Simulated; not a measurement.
# Ge4Zr2, PBE: a self-consistent calculation at fixed positions

Program: an electronic-structure code (development build), plane waves with its own PAW datasets. The cell is a known structure type with other elements put in, at an estimated volume. It was generated, and needn't be a real material.

## Input

Lengths are in Å, energies in eV and positions fractional. Keys for the starting density, mixing and convergence are left out.

```yaml
crystal:
  lattice:
    - [0.0, 4.059484, 0.0]
    - [6.552703, -2.029742, 0.0]
    - [0.0, 0.0, -4.190599]
  atoms:
    - { symbol: Ge, position: [0.0, 0.0, 0.0] }
    - { symbol: Ge, position: [0.176, 0.352, 0.5] }
    - { symbol: Ge, position: [0.824, 0.648, 0.5] }
    - { symbol: Ge, position: [0.5, 0.0, 0.5] }
    - { symbol: Zr, position: [0.351, 0.702, 0.0] }
    - { symbol: Zr, position: [0.649, 0.298, 0.0] }
kpoints:
  mp_grid: { grid: [5, 3, 4], shift: [0.0, 0.0, 0.5] }
magnetization:
  spin_polarized: false
scf:
  occupations: { method: fermi_dirac, width: 0.0235 }
  lower_state_search: "off"
hamiltonian:
  pseudopotentials: { kind: paw }
  xc: pbe
basis:
  ecutwfc: 420
```

## Result

- Free energy: -25549.8884 eV per cell, -4258.3147 eV per atom (its zero depends on the PAW datasets)
- Energy extrapolated to zero smearing: -25549.8871 eV per cell
- Valence electrons: 80
- k-points at the start of the run: 16
- Spin: not polarised

Electrons near each atom are the smooth valence density's integral over a sphere (radii in Å: Ge 1.40, Zr 1.40). The spheres may overlap, only waves up to 11 Å⁻¹ are summed, and the values aren't ionic charges.

| Atom | Electrons |
|---|---|
| Ge 1 | 12.97 |
| Ge 2 | 12.93 |
| Ge 3 | 12.93 |
| Ge 4 | 12.98 |
| Zr 5 | 10.00 |
| Zr 6 | 10.00 |

Long-wave Fourier components of the smooth valence density, as its integral over the cell times exp(-iG·r), in electrons:

| h k l | d, Å | Re | Im |
|---|---|---|---|
| 0 1 0 | 6.553 | 4.24 | 0.00 |
| 0 0 1 | 4.191 | -6.48 | 0.00 |
| 1 0 0 | 3.878 | 0.83 | 0.00 |
| 1 -1 0 | 3.878 | 0.82 | 0.00 |
| 0 1 1 | 3.530 | 8.47 | 0.00 |
| 0 1 -1 | 3.530 | 8.47 | 0.00 |
| 0 2 0 | 3.276 | 3.76 | 0.00 |
| 1 1 0 | 2.974 | -8.02 | 0.00 |
| 1 -2 0 | 2.974 | -8.00 | 0.00 |
| 1 0 1 | 2.846 | 3.82 | 0.00 |
| 1 0 -1 | 2.846 | 3.82 | 0.00 |
| 1 -1 1 | 2.846 | 3.82 | 0.00 |
| 1 -1 -1 | 2.846 | 3.82 | 0.00 |
| 0 2 1 | 2.581 | -2.92 | 0.00 |

This state isn't known to be the ground state.
